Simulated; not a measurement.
# Sb3Br4S4, a composed functional: a self-consistent calculation at fixed positions

Program: an electronic-structure code (development build), plane waves with its own PAW datasets. The cell is a crystal's, with a point defect. It was generated, and needn't be a real material.

## Input

Lengths are in Å, energies in eV and positions fractional. Keys for the starting density, mixing and convergence are left out.

```yaml
crystal:
  lattice:
    - [8.095497, 0.001929, 0.070171]
    - [0.002287, 9.632246, -0.026938]
    - [0.033726, -0.010924, 3.915967]
  atoms:
    - { symbol: Sb, position: [0.852564, 0.893909, 0.805412] }
    - { symbol: Sb, position: [0.636844, 0.350957, 0.240265] }
    - { symbol: Sb, position: [0.389645, 0.630039, 0.750518] }
    - { symbol: Br, position: [0.502674, 0.831394, 0.191062] }
    - { symbol: Br, position: [0.500245, 0.172424, 0.787061] }
    - { symbol: Br, position: [0.034817, 0.677701, 0.24366] }
    - { symbol: Br, position: [0.01617, 0.327884, 0.781306] }
    - { symbol: S, position: [0.856536, 0.045494, 0.253083] }
    - { symbol: S, position: [0.158829, 0.945728, 0.76104] }
    - { symbol: S, position: [0.345178, 0.432685, 0.198916] }
    - { symbol: S, position: [0.679923, 0.5604, 0.778082] }
kpoints:
  mp_grid: { grid: [3, 2, 5], shift: [0.5, 0.5, 0.0] }
magnetization:
  spin_polarized: false
scf:
  occupations: { method: fermi_dirac, width: 0.0133 }
  lower_state_search: "off"
hamiltonian:
  pseudopotentials: { kind: paw }
  xc:
    exchange: { pbe: { weight: 1.0, kappa: 0.857, mu: 0.2213 } }
    correlation: pbesol
total_charge: -1
basis:
  ecutwfc: 420
```

## Result

- Free energy: -34273.9009 eV per cell, -3115.8092 eV per atom (its zero depends on the PAW datasets)
- Energy extrapolated to zero smearing: -34273.8947 eV per cell
- Valence electrons: 98
- k-points at the start of the run: 15
- Spin: not polarised

Electrons near each atom are the smooth valence density's integral over a sphere (radii in Å: Sb 1.40, Br 1.40, S 1.32). The spheres may overlap, only waves up to 11 Å⁻¹ are summed, and the values aren't ionic charges.

| Atom | Electrons |
|---|---|
| Sb 1 | 13.11 |
| Sb 2 | 12.90 |
| Sb 3 | 12.96 |
| Br 4 | 6.10 |
| Br 5 | 6.08 |
| Br 6 | 6.00 |
| Br 7 | 5.96 |
| S 8 | 5.36 |
| S 9 | 5.03 |
| S 10 | 5.28 |
| S 11 | 5.29 |

Long-wave Fourier components of the smooth valence density, as its integral over the cell times exp(-iG·r), in electrons:

| h k l | d, Å | Re | Im |
|---|---|---|---|
| 0 1 0 | 9.632 | -6.24 | 7.63 |
| 1 0 0 | 8.095 | -10.2 | 10.7 |
| 1 1 0 | 6.199 | 24.1 | 12.7 |
| 1 -1 0 | 6.195 | 10.0 | 3.40 |
| 0 2 0 | 4.816 | 0.34 | 11.9 |
| 1 2 0 | 4.140 | -10.4 | 8.95 |
| 1 -2 0 | 4.138 | 19.8 | -6.29 |
| 2 0 0 | 4.047 | 7.88 | 8.13 |
| 0 0 1 | 3.916 | 9.71 | 10.1 |
| 2 1 0 | 3.732 | -17.5 | 7.59 |
| 2 -1 0 | 3.731 | 15.1 | 7.64 |
| 0 1 -1 | 3.634 | 14.4 | -4.63 |
| 0 1 1 | 3.620 | -11.2 | 7.44 |
| 1 0 1 | 3.549 | 5.29 | 6.89 |

This state isn't known to be the ground state.
